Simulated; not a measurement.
# TeSn, a composed functional: a self-consistent calculation at fixed positions

Program: an electronic-structure code (development build), plane waves with its own PAW datasets. The cell matches entry 4031692 of the Crystallography Open Database, at 1.004 times its volume per atom.

## Input

Lengths are in Å, energies in eV and positions fractional. Keys for the starting density, mixing and convergence are left out.

```yaml
crystal:
  lattice:
    - [0.0, 3.164532, 3.164532]
    - [3.164532, 0.0, 3.164532]
    - [3.164532, 3.164532, 0.0]
  atoms:
    - { symbol: Te, position: [0.5, 0.5, 0.5] }
    - { symbol: Sn, position: [0.0, 0.0, 0.0] }
kpoints:
  mp_grid: { grid: [3, 3, 3], shift: [0, 0, 0] }
magnetization:
  spin_polarized: false
scf:
  occupations: { method: fermi_dirac, width: 0.0283 }
hamiltonian:
  pseudopotentials: { kind: paw }
  xc: { exchange: pbesol, correlation: pbesol, exx: { coeff: 0.099 } }
basis:
  ecutwfc: 420
```

## Result

The hybrid ran on the mesh above. Its free energy and density were then corrected to a 5×5×5 mesh, by adding the change that a PBEsol run showed between the two meshes.

- Free energy: -12871.6216 eV per cell, -6435.8108 eV per atom (its zero depends on the PAW datasets)
- Valence electrons: 30
- k-points at the start of the run: 4
- Spin: not polarised

Electrons near each atom are the smooth valence density's integral over a sphere (radii in Å: Te 1.40, Sn 1.40). The spheres may overlap, only waves up to 11 Å⁻¹ are summed, and the values aren't ionic charges.

| Atom | Electrons |
|---|---|
| Te 1 | 14.09 |
| Sn 2 | 12.03 |

Long-wave Fourier components of the smooth valence density, as its integral over the cell times exp(-iG·r), in electrons:

| h k l | d, Å | Re | Im |
|---|---|---|---|
| 0 1 0 | 3.654 | -1.55 | 0.00 |
| 1 0 0 | 3.654 | -1.55 | 0.00 |
| 0 0 1 | 3.654 | -1.55 | 0.00 |
| 1 1 1 | 3.654 | -1.55 | 0.00 |
| 0 1 1 | 3.164 | 18.3 | 0.00 |
| 1 0 1 | 3.164 | 18.3 | 0.00 |
| 1 1 0 | 3.164 | 18.3 | 0.00 |
| 1 -1 0 | 2.238 | 12.9 | 0.00 |
| 0 1 -1 | 2.238 | 12.9 | 0.00 |
| 1 0 -1 | 2.238 | 12.9 | 0.00 |
| 1 1 2 | 2.238 | 12.9 | 0.00 |
| 1 2 1 | 2.238 | 12.9 | 0.00 |
| 2 1 1 | 2.238 | 12.9 | 0.00 |
| 1 -1 1 | 1.908 | -0.66 | 0.00 |

This state isn't known to be the ground state.
